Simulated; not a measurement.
# EuP2Mn2, r2SCAN: a self-consistent calculation at fixed positions

Program: an electronic-structure code (development build), plane waves with its own PAW datasets. The cell is strained, with displaced atoms. It was generated, and needn't be a real material.

## Input

Lengths are in Å, energies in eV and positions fractional. Keys for the starting density, mixing and convergence are left out.

```yaml
crystal:
  lattice:
    - [1.982809, 3.545149, 0.055893]
    - [-1.996775, 3.553212, -0.000545]
    - [0.09582, 0.054254, 6.836786]
  atoms:
    - { symbol: Eu, position: [0.003075, 0.998778, 0.999529] }
    - { symbol: P, position: [0.336815, 0.320932, 0.268455] }
    - { symbol: P, position: [0.6804, 0.668068, 0.734642] }
    - { symbol: Mn, position: [0.33381, 0.329791, 0.621018] }
    - { symbol: Mn, position: [0.671074, 0.673013, 0.367241] }
kpoints:
  mp_grid: { grid: [5, 5, 3], shift: [0.5, 0.5, 0.5] }
magnetization:
  spin_polarized: true
scf:
  occupations: { method: cold, width: 0.0138 }
hamiltonian:
  pseudopotentials: { kind: paw }
  xc: r2scan
basis:
  ecutwfc: 500
```

## Result

- Free energy: -18111.4815 eV per cell, -3622.2963 eV per atom (its zero depends on the PAW datasets)
- Energy extrapolated to zero smearing: -18111.4815 eV per cell
- Valence electrons: 57
- k-points at the start of the run: 38
- Spin: collinear
- Total spin moment of the cell: about 7.0 μB

Electrons near each atom are the smooth valence density's integral over a sphere (radii in Å: Eu 1.40, P 1.39, Mn 1.40). The spheres may overlap, only waves up to 11 Å⁻¹ are summed, and the values aren't ionic charges. The spin moments are the program's own, from other spheres that don't overlap.

| Atom | Electrons | Spin moment, μB |
|---|---|---|
| Eu 1 | 14.85 | 6.70 |
| P 2 | 4.87 | -0.02 |
| P 3 | 4.81 | -0.03 |
| Mn 4 | 14.33 | 3.77 |
| Mn 5 | 14.34 | -3.74 |

Long-wave Fourier components of the smooth valence density, as its integral over the cell times exp(-iG·r), in electrons:

| h k l | d, Å | Re | Im |
|---|---|---|---|
| 0 0 1 | 6.834 | -5.25 | -0.68 |
| 1 1 0 | 3.549 | -3.92 | 0.21 |
| 0 1 0 | 3.477 | -1.89 | 0.11 |
| 1 0 0 | 3.464 | -2.31 | 0.10 |
| 0 0 2 | 3.417 | 5.66 | 0.11 |
| 1 1 1 | 3.170 | 8.99 | -0.27 |
| 1 0 1 | 3.131 | 27.2 | 0.51 |
| 1 1 -1 | 3.129 | 27.7 | -1.40 |
| 0 1 -1 | 3.120 | 7.44 | 0.52 |
| 0 1 1 | 3.078 | 26.8 | 0.60 |
| 1 0 -1 | 3.050 | 7.48 | -0.06 |
| 1 1 2 | 2.481 | 24.4 | 0.69 |
| 1 0 2 | 2.473 | -6.17 | -1.13 |
| 0 1 -2 | 2.458 | 24.5 | -1.30 |

This state isn't known to be the ground state.
